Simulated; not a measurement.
# ZnSe, a composed functional: a self-consistent calculation at fixed positions

Program: an electronic-structure code (development build), plane waves with its own PAW datasets. The cell is a crystal's, with a point defect. It was generated, and needn't be a real material.

## Input

Lengths are in Å, energies in eV and positions fractional. Keys for the starting density, mixing and convergence are left out.

```yaml
crystal:
  lattice:
    - [0.030217, 2.923547, 2.821781]
    - [2.88953, 0.042221, 2.809777]
    - [2.898853, 2.920867, 0.032897]
  atoms:
    - { symbol: Zn, position: [0.015428, 0.985715, 0.96862] }
    - { symbol: Se, position: [0.235689, 0.160767, 0.273076] }
kpoints:
  mp_grid: { grid: [3, 3, 3], shift: [0, 0, 0] }
magnetization:
  spin_polarized: false
scf:
  occupations: { method: methfessel_paxton, width: 0.0719 }
hamiltonian:
  pseudopotentials: { kind: paw }
  xc:
    exchange: pbe
    correlation: pbe
    exx: [{ coeff: 0.199, omega: 1.077 }, { coeff: 0.056 }]
basis:
  ecutwfc: 420
```

## Result

The hybrid ran on the mesh above. Its free energy and density were then corrected to a 6×6×6 mesh, by adding the change that a PBE run showed between the two meshes.

- Free energy: -8790.1411 eV per cell, -4395.0706 eV per atom (its zero depends on the PAW datasets)
- Valence electrons: 28
- k-points at the start of the run: 14
- Spin: not polarised

Electrons near each atom are the smooth valence density's integral over a sphere (radii in Å: Zn 1.40, Se 1.40). The spheres may overlap, only waves up to 11 Å⁻¹ are summed, and the values aren't ionic charges.

| Atom | Electrons |
|---|---|
| Zn 1 | 11.28 |
| Se 2 | 15.14 |

Long-wave Fourier components of the smooth valence density, as its integral over the cell times exp(-iG·r), in electrons:

| h k l | d, Å | Re | Im |
|---|---|---|---|
| 1 1 1 | 3.341 | 3.06 | 11.9 |
| 1 0 0 | 3.295 | 9.82 | -12.4 |
| 0 0 1 | 3.290 | 6.96 | -9.72 |
| 0 1 0 | 3.277 | 14.9 | -8.95 |
| 1 0 1 | 2.901 | -2.42 | 1.42 |
| 0 1 1 | 2.879 | -1.81 | -1.95 |
| 1 1 0 | 2.799 | -0.15 | -6.36 |
| 1 1 2 | 2.057 | 13.5 | 5.29 |
| 2 1 1 | 2.030 | 13.0 | 5.00 |
| 1 -1 0 | 2.030 | 13.4 | -4.77 |
| 1 2 1 | 2.014 | 10.0 | 8.60 |
| 1 0 -1 | 2.000 | 13.7 | -0.08 |
| 0 1 -1 | 1.999 | 12.3 | 4.30 |
| 2 1 2 | 1.758 | 8.39 | -4.43 |

This state isn't known to be the ground state.
